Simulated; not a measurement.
# Sm3Yb, r2SCAN: a self-consistent calculation at fixed positions

Program: an electronic-structure code (development build), plane waves with its own PAW datasets. The cell is a known structure type with other elements put in, then strained and with its atoms displaced. It was generated, and needn't be a real material.

## Input

Lengths are in Å, energies in eV and positions fractional. Keys for the starting density, mixing and convergence are left out.

```yaml
crystal:
  lattice:
    - [5.004181, -0.052433, 0.021936]
    - [-0.052433, 4.69288, 0.154885]
    - [0.021936, 0.154885, 4.854126]
  atoms:
    - { symbol: Sm, position: [0.002852, 0.514796, 0.512537] }
    - { symbol: Sm, position: [0.495074, 0.991908, 0.493559] }
    - { symbol: Sm, position: [0.489857, 0.510344, 0.008363] }
    - { symbol: Yb, position: [0.025681, 0.987232, 0.995307] }
kpoints:
  mp_grid: { grid: [4, 4, 4], shift: [0.5, 0.5, 0.5] }
magnetization:
  spin_polarized: false
scf:
  occupations: { method: gaussian, width: 0.0865 }
  lower_state_search: standard
hamiltonian:
  pseudopotentials: { kind: paw }
  xc: r2scan
basis:
  ecutwfc: 500
```

## Result

- Free energy: -38564.1396 eV per cell, -9641.0349 eV per atom (its zero depends on the PAW datasets)
- Energy extrapolated to zero smearing: -38564.1225 eV per cell
- Valence electrons: 72
- k-points at the start of the run: 32
- Spin: not polarised

Electrons near each atom are the smooth valence density's integral over a sphere (radii in Å: Sm 1.40, Yb 1.40). The spheres may overlap, only waves up to 11 Å⁻¹ are summed, and the values aren't ionic charges.

| Atom | Electrons |
|---|---|
| Sm 1 | 13.85 |
| Sm 2 | 13.86 |
| Sm 3 | 13.85 |
| Yb 4 | 22.17 |

Long-wave Fourier components of the smooth valence density, as its integral over the cell times exp(-iG·r), in electrons:

| h k l | d, Å | Re | Im |
|---|---|---|---|
| 1 0 0 | 5.003 | 7.81 | -4.71 |
| 0 0 1 | 4.846 | 8.07 | 0.43 |
| 0 1 0 | 4.685 | 8.05 | 4.13 |
| 1 0 1 | 3.498 | 7.78 | -0.80 |
| 0 1 1 | 3.483 | 7.77 | 0.53 |
| 1 0 -1 | 3.464 | 7.68 | -5.16 |
| 1 -1 0 | 3.458 | 7.34 | -3.52 |
| 1 1 0 | 3.382 | 7.94 | -1.15 |
| 0 1 -1 | 3.264 | 7.85 | 0.75 |
| 1 -1 -1 | 2.871 | 39.9 | -2.02 |
| 1 1 1 | 2.846 | 40.1 | -1.80 |
| 1 -1 1 | 2.762 | 38.9 | -2.55 |
| 1 1 -1 | 2.706 | 38.5 | -1.23 |
| 2 0 0 | 2.502 | 35.1 | -3.53 |

This state isn't known to be the ground state.
